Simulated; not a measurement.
# Sm6Sb2O6, a composed functional: a self-consistent calculation at fixed positions

Program: an electronic-structure code (development build), plane waves with its own PAW datasets. The cell is strained, with displaced atoms. It was generated, and needn't be a real material.

## Input

Lengths are in Å, energies in eV and positions fractional. Keys for the starting density, mixing and convergence are left out.

```yaml
crystal:
  lattice:
    - [-0.001799, 4.045316, -0.002194]
    - [6.831079, -2.025695, -0.00222]
    - [-1.034294, 2.028949, -10.753118]
  atoms:
    - { symbol: Sm, position: [0.101489, 0.784759, 0.532601] }
    - { symbol: Sm, position: [0.846295, 0.201396, 0.454647] }
    - { symbol: Sm, position: [0.341166, 0.907723, 0.198478] }
    - { symbol: Sm, position: [0.669718, 0.123124, 0.786758] }
    - { symbol: Sm, position: [0.900577, 0.651467, 0.88952] }
    - { symbol: Sm, position: [0.118023, 0.343159, 0.108887] }
    - { symbol: Sb, position: [0.348826, 0.387412, 0.676692] }
    - { symbol: Sb, position: [0.609139, 0.561344, 0.301845] }
    - { symbol: O, position: [0.320053, 0.042646, 0.417969] }
    - { symbol: O, position: [0.685615, 0.948506, 0.583703] }
    - { symbol: O, position: [0.337106, 0.678329, 0.009704] }
    - { symbol: O, position: [0.694342, 0.310052, 0.971087] }
    - { symbol: O, position: [0.932986, 0.075401, 0.172804] }
    - { symbol: O, position: [0.05724, 0.916427, 0.798972] }
kpoints:
  mp_grid: { grid: [5, 3, 2], shift: [0.0, 0.0, 0.0] }
magnetization:
  spin_polarized: false
scf:
  occupations: { method: gaussian, width: 0.0115 }
  lower_state_search: "off"
hamiltonian:
  pseudopotentials: { kind: paw }
  xc:
    exchange: { pbe: { weight: 1.0, kappa: 1.276, mu: 0.2544 } }
    correlation: pbesol
basis:
  ecutwfc: 420
```

## Result

- Free energy: -66329.7969 eV per cell, -4737.8426 eV per atom (its zero depends on the PAW datasets)
- Energy extrapolated to zero smearing: -66329.7946 eV per cell
- Valence electrons: 162
- k-points at the start of the run: 16
- Spin: not polarised

Electrons near each atom are the smooth valence density's integral over a sphere (radii in Å: Sm 1.40, Sb 1.40, O 0.95). The spheres may overlap, only waves up to 11 Å⁻¹ are summed, and the values aren't ionic charges.

| Atom | Electrons |
|---|---|
| Sm 1 | 13.71 |
| Sm 2 | 13.76 |
| Sm 3 | 13.69 |
| Sm 4 | 13.74 |
| Sm 5 | 13.74 |
| Sm 6 | 13.86 |
| Sb 7 | 13.25 |
| Sb 8 | 13.21 |
| O 9 | 5.71 |
| O 10 | 5.68 |
| O 11 | 5.62 |
| O 12 | 5.62 |
| O 13 | 5.74 |
| O 14 | 5.64 |

Long-wave Fourier components of the smooth valence density, as its integral over the cell times exp(-iG·r), in electrons:

| h k l | d, Å | Re | Im |
|---|---|---|---|
| 0 0 1 | 10.752 | -2.68 | -0.21 |
| 0 1 0 | 6.799 | 6.68 | -5.32 |
| 0 1 -1 | 6.011 | -17.2 | 0.40 |
| 0 1 1 | 5.514 | -11.6 | 1.37 |
| 0 0 2 | 5.376 | -3.21 | -2.70 |
| 0 1 -2 | 4.427 | 3.95 | 6.31 |
| 0 1 2 | 4.035 | -11.5 | 0.68 |
| 1 -1 1 | 3.836 | 3.99 | 1.05 |
| 1 0 0 | 3.833 | 6.35 | 0.69 |
| 1 -1 0 | 3.798 | -9.70 | -2.22 |
| 1 0 1 | 3.798 | -6.30 | 2.48 |
| 0 0 3 | 3.584 | -20.7 | -0.98 |
| 1 -1 2 | 3.452 | 9.68 | -3.89 |
| 1 0 -1 | 3.448 | 13.3 | -4.57 |

This state isn't known to be the ground state.
